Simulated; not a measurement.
# AgTe3, r2SCAN: a self-consistent calculation at fixed positions

Program: an electronic-structure code (development build), plane waves with its own PAW datasets. The cell is a slab in vacuum. It was generated, and needn't be a real material.

## Input

Lengths are in Å, energies in eV and positions fractional. Keys for the starting density, mixing and convergence are left out.

```yaml
crystal:
  lattice:
    - [5.247386, 0.0, 0.0]
    - [0.06049, 8.496691, 0.0]
    - [0.0, 0.0, 18.52632695]
  atoms:
    - { symbol: Ag, position: [0.149468, 0.124056, 0.46642331] }
    - { symbol: Te, position: [0.799166, 0.406405, 0.54119346] }
    - { symbol: Te, position: [0.709015, 0.87674, 0.51283757] }
    - { symbol: Te, position: [0.084007, 0.618299, 0.45880654] }
kpoints:
  mp_grid: { grid: [4, 2, 1], shift: [0.5, 0.0, 0.0] }
magnetization:
  spin_polarized: false
scf:
  occupations: { method: fermi_dirac }
  lower_state_search: "off"
hamiltonian:
  pseudopotentials: { kind: paw }
  xc: r2scan
efield:
  axis: 3
  dipole_correction: true
  amplitude: -0.277
basis:
  ecutwfc: 500
```

## Result

- Free energy: -28585.3707 eV per cell, -7146.3427 eV per atom (its zero depends on the PAW datasets)
- Energy extrapolated to zero smearing: -28585.3096 eV per cell
- Valence electrons: 67
- k-points at the start of the run: 4
- Spin: not polarised

Electrons near each atom are the smooth valence density's integral over a sphere (radii in Å: Ag 1.40, Te 1.40). The spheres may overlap, only waves up to 11 Å⁻¹ are summed, and the values aren't ionic charges.

| Atom | Electrons |
|---|---|
| Ag 1 | 17.72 |
| Te 2 | 13.93 |
| Te 3 | 13.88 |
| Te 4 | 13.86 |

Long-wave Fourier components of the smooth valence density, as the integral over the cell of the density times exp(-iG·r), in electrons:

| h k l | d, Å | Re | Im |
|---|---|---|---|
| 0 0 1 | 18.526 | -64.4 | -2.54 |
| 0 0 2 | 9.263 | 57.2 | 4.82 |
| 0 1 0 | 8.497 | 0.12 | -0.37 |
| 0 1 1 | 7.723 | 0.51 | -1.90 |
| 0 1 -1 | 7.723 | -1.78 | 2.43 |
| 0 1 2 | 6.261 | 0.09 | 4.14 |
| 0 1 -2 | 6.261 | 3.95 | -4.02 |
| 0 0 3 | 6.175 | -46.8 | -6.63 |
| 1 0 0 | 5.247 | 21.6 | 5.56 |
| 1 0 1 | 5.049 | -29.0 | -9.45 |
| 1 0 -1 | 5.049 | -12.2 | -1.43 |
| 0 1 3 | 4.995 | -1.72 | -6.11 |
| 0 1 -3 | 4.995 | -6.01 | 4.95 |
| 0 0 4 | 4.632 | 34.9 | 7.78 |

This state isn't known to be the ground state.
